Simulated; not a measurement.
# CoO3Lu, HSE06: a self-consistent calculation at fixed positions

Program: an electronic-structure code (development build), plane waves with its own PAW datasets. The cell is a known structure type with other elements put in, at an estimated volume. It was generated, and needn't be a real material.

## Input

Lengths are in Å, energies in eV and positions fractional. Keys for the starting density, mixing and convergence are left out.

```yaml
crystal:
  lattice:
    - [3.75091455, 0.0, 0.0]
    - [0.0, 3.75091455, 0.0]
    - [0.0, 0.0, 3.75091455]
  atoms:
    - { symbol: Co, position: [0.5, 0.5, 0.5], spin: 3.0 }
    - { symbol: O, position: [0.5, 0.5, 0.0], spin: 0.0 }
    - { symbol: O, position: [0.0, 0.5, 0.5], spin: 0.0 }
    - { symbol: O, position: [0.5, 0.0, 0.5], spin: 0.0 }
    - { symbol: Lu, position: [0.0, 0.0, 0.0], spin: 0.0 }
kpoints:
  mp_grid: { grid: [5, 5, 5], shift: [0, 0, 0] }
magnetization:
  spin_polarized: true
scf:
  occupations: { method: fermi_dirac }
hamiltonian:
  pseudopotentials: { kind: paw }
  xc: hse06
basis:
  ecutwfc: 420
```

## Result

- Free energy: -21561.1493 eV per cell, -4312.2299 eV per atom (its zero depends on the PAW datasets)
- Energy extrapolated to zero smearing: -21561.1493 eV per cell
- Valence electrons: 60
- k-points at the start of the run: 10
- Spin: collinear, with every site's spin moment under 0.01 μB

Electrons near each atom are the smooth valence density's integral over a sphere (radii in Å: Co 1.39, O 0.95, Lu 1.40). The spheres may overlap, only waves up to 11 Å⁻¹ are summed, and the values aren't ionic charges.

| Atom | Electrons |
|---|---|
| Co 1 | 18.23 |
| O 2 | 5.76 |
| O 3 | 5.76 |
| O 4 | 5.76 |
| Lu 5 | 22.52 |

Long-wave Fourier components of the smooth valence density, as the integral over the cell of the density times exp(-iG·r), in electrons:

| h k l | d, Å | Re | Im |
|---|---|---|---|
| 0 0 1 | 3.751 | 0.38 | 0.00 |
| 0 1 0 | 3.751 | 0.38 | 0.00 |
| 1 0 0 | 3.751 | 0.38 | 0.00 |
| 0 1 1 | 2.652 | 23.3 | 0.00 |
| 0 1 -1 | 2.652 | 23.3 | 0.00 |
| 1 0 1 | 2.652 | 23.3 | 0.00 |
| 1 0 -1 | 2.652 | 23.3 | 0.00 |
| 1 1 0 | 2.652 | 23.3 | 0.00 |
| 1 -1 0 | 2.652 | 23.3 | 0.00 |
| 1 1 1 | 2.166 | 13.5 | 0.00 |
| 1 1 -1 | 2.166 | 13.5 | 0.00 |
| 1 -1 1 | 2.166 | 13.5 | 0.00 |
| 1 -1 -1 | 2.166 | 13.5 | 0.00 |
| 0 0 2 | 1.875 | 28.9 | 0.00 |

This state isn't known to be the ground state. A hybrid can settle in a wrong state on a partly filled d or f shell, so these values are doubtful.
